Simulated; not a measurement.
# Fe2N2, r2SCAN: a self-consistent calculation at fixed positions

Program: an electronic-structure code (development build), plane waves with its own PAW datasets. The cell is a known structure type with other elements put in, at an estimated volume. It was generated, and needn't be a real material.

## Input

Lengths are in Å, energies in eV and positions fractional. Keys for the starting density, mixing and convergence are left out.

```yaml
crystal:
  lattice:
    - [2.25411223, 2.25411223, 0.0]
    - [-2.25411223, 2.25411223, 0.0]
    - [0.0, 0.0, 4.50822446]
  atoms:
    - { symbol: Fe, position: [0.0, 0.0, 0.0], spin: 5.0 }
    - { symbol: Fe, position: [0.5, 0.5, 0.5], spin: 5.0 }
    - { symbol: "N", position: [0.5, 0.0, 0.25] }
    - { symbol: "N", position: [0.0, 0.5, 0.75] }
kpoints:
  mp_grid: { grid: [6, 6, 4], shift: [0.0, 0.0, 0.5] }
magnetization:
  spin_polarized: true
scf:
  occupations: { method: fermi_dirac }
hamiltonian:
  pseudopotentials: { kind: paw }
  xc: r2scan
basis:
  ecutwfc: 500
```

## Result

- Free energy: -9741.9255 eV per cell, -2435.4814 eV per atom (its zero depends on the PAW datasets)
- Energy extrapolated to zero smearing: -9741.9164 eV per cell
- Valence electrons: 42
- k-points at the start of the run: 72 (the crystal's symmetry wasn't imposed)
- Spin: collinear
- Total spin moment of the cell: about 0.0 μB

Electrons near each atom are the smooth valence density's integral over a sphere (radii in Å: Fe 1.40, N 1.02). The spheres may overlap, only waves up to 11 Å⁻¹ are summed, and the values aren't ionic charges. The spin moments are the program's own, from other spheres that don't overlap.

| Atom | Electrons | Spin moment, μB |
|---|---|---|
| Fe 1 | 16.04 | -3.26 |
| Fe 2 | 16.04 | 3.26 |
| N 3 | 4.99 | 0.00 |
| N 4 | 4.99 | 0.00 |

Long-wave Fourier components of the smooth valence density, as its integral over the cell times exp(-iG·r), in electrons:

| h k l | d, Å | Re | Im |
|---|---|---|---|
| 0 1 1 | 2.603 | 20.6 | -6.11 |
| 0 1 -1 | 2.603 | 20.6 | 6.11 |
| 1 0 1 | 2.603 | 20.6 | 6.11 |
| 1 0 -1 | 2.603 | 20.6 | -6.11 |
| 0 0 2 | 2.254 | 13.7 | 0.00 |
| 1 1 0 | 2.254 | 13.6 | 0.00 |
| 1 -1 0 | 2.254 | 13.6 | 0.00 |
| 0 2 0 | 1.594 | 15.4 | 0.00 |
| 1 1 2 | 1.594 | 15.4 | 0.00 |
| 1 1 -2 | 1.594 | 15.4 | 0.00 |
| 1 -1 2 | 1.594 | 15.4 | 0.00 |
| 1 -1 -2 | 1.594 | 15.4 | 0.00 |
| 2 0 0 | 1.594 | 15.4 | 0.00 |
| 0 1 3 | 1.359 | 10.2 | 1.40 |

This state isn't known to be the ground state.
